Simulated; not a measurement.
# Sr4Cd2Sb4, r2SCANh: a self-consistent calculation at fixed positions

Program: an electronic-structure code (development build), plane waves with its own PAW datasets. The cell is a known structure type with other elements put in, at an estimated volume. It was generated, and needn't be a real material.

## Input

Lengths are in Å, energies in eV and positions fractional. Keys for the starting density, mixing and convergence are left out.

```yaml
crystal:
  lattice:
    - [4.617341, 0.0, 0.0]
    - [2.30867, -8.777922, 0.0]
    - [0.0, 0.0, -7.881124]
  atoms:
    - { symbol: Sr, position: [0.29708, 0.40584, 0.39476] }
    - { symbol: Sr, position: [0.70292, 0.59416, 0.89476] }
    - { symbol: Sr, position: [0.46603, 0.06794, 0.73448] }
    - { symbol: Sr, position: [0.53397, 0.93206, 0.23448] }
    - { symbol: Cd, position: [0.09575, 0.8085, 0.57788] }
    - { symbol: Cd, position: [0.90425, 0.1915, 0.07788] }
    - { symbol: Sb, position: [0.06294, 0.87412, 0.94128] }
    - { symbol: Sb, position: [0.93706, 0.12588, 0.44128] }
    - { symbol: Sb, position: [0.32509, 0.34982, 0.98596] }
    - { symbol: Sb, position: [0.67491, 0.65018, 0.48596] }
kpoints:
  mp_grid: { grid: [3, 1, 2], shift: [0, 0, 0] }
magnetization:
  spin_polarized: false
scf:
  occupations: { method: cold, width: 0.0179 }
hamiltonian:
  pseudopotentials: { kind: paw }
  xc: r2scanh
basis:
  ecutwfc: 500
```

## Result

The hybrid ran on the mesh above. Its free energy and density were then corrected to a 4×2×3 mesh, by adding the change that an r2SCAN run showed between the two meshes.

- Free energy: -56762.9961 eV per cell, -5676.2996 eV per atom (its zero depends on the PAW datasets)
- Valence electrons: 140
- k-points at the start of the run: 4
- Spin: not polarised

Electrons near each atom are the smooth valence density's integral over a sphere (radii in Å: Sr 1.40, Cd 1.40, Sb 1.40). The spheres may overlap, only waves up to 11 Å⁻¹ are summed, and the values aren't ionic charges.

| Atom | Electrons |
|---|---|
| Sr 1 | 8.01 |
| Sr 2 | 8.01 |
| Sr 3 | 8.06 |
| Sr 4 | 8.06 |
| Cd 5 | 18.80 |
| Cd 6 | 18.80 |
| Sb 7 | 13.28 |
| Sb 8 | 13.28 |
| Sb 9 | 13.30 |
| Sb 10 | 13.30 |

Long-wave Fourier components of the smooth valence density, as its integral over the cell times exp(-iG·r), in electrons:

| h k l | d, Å | Re | Im |
|---|---|---|---|
| 0 1 0 | 8.778 | 18.3 | 0.00 |
| 0 1 1 | 5.864 | -19.3 | -25.5 |
| 0 1 -1 | 5.864 | 19.3 | -25.5 |
| 1 0 0 | 4.465 | 21.2 | 0.00 |
| 1 1 0 | 4.465 | 21.2 | 0.00 |
| 0 2 0 | 4.389 | -18.1 | 0.00 |
| 0 0 2 | 3.941 | 46.2 | 1.94 |
| 1 0 1 | 3.885 | 8.44 | -2.33 |
| 1 0 -1 | 3.885 | -8.44 | -2.33 |
| 1 1 1 | 3.885 | -8.44 | 2.33 |
| 1 1 -1 | 3.885 | 8.44 | 2.33 |
| 0 2 1 | 3.834 | -3.76 | 14.4 |
| 0 2 -1 | 3.834 | 3.76 | 14.4 |
| 1 2 0 | 3.625 | 20.8 | 0.00 |

This state isn't known to be the ground state.
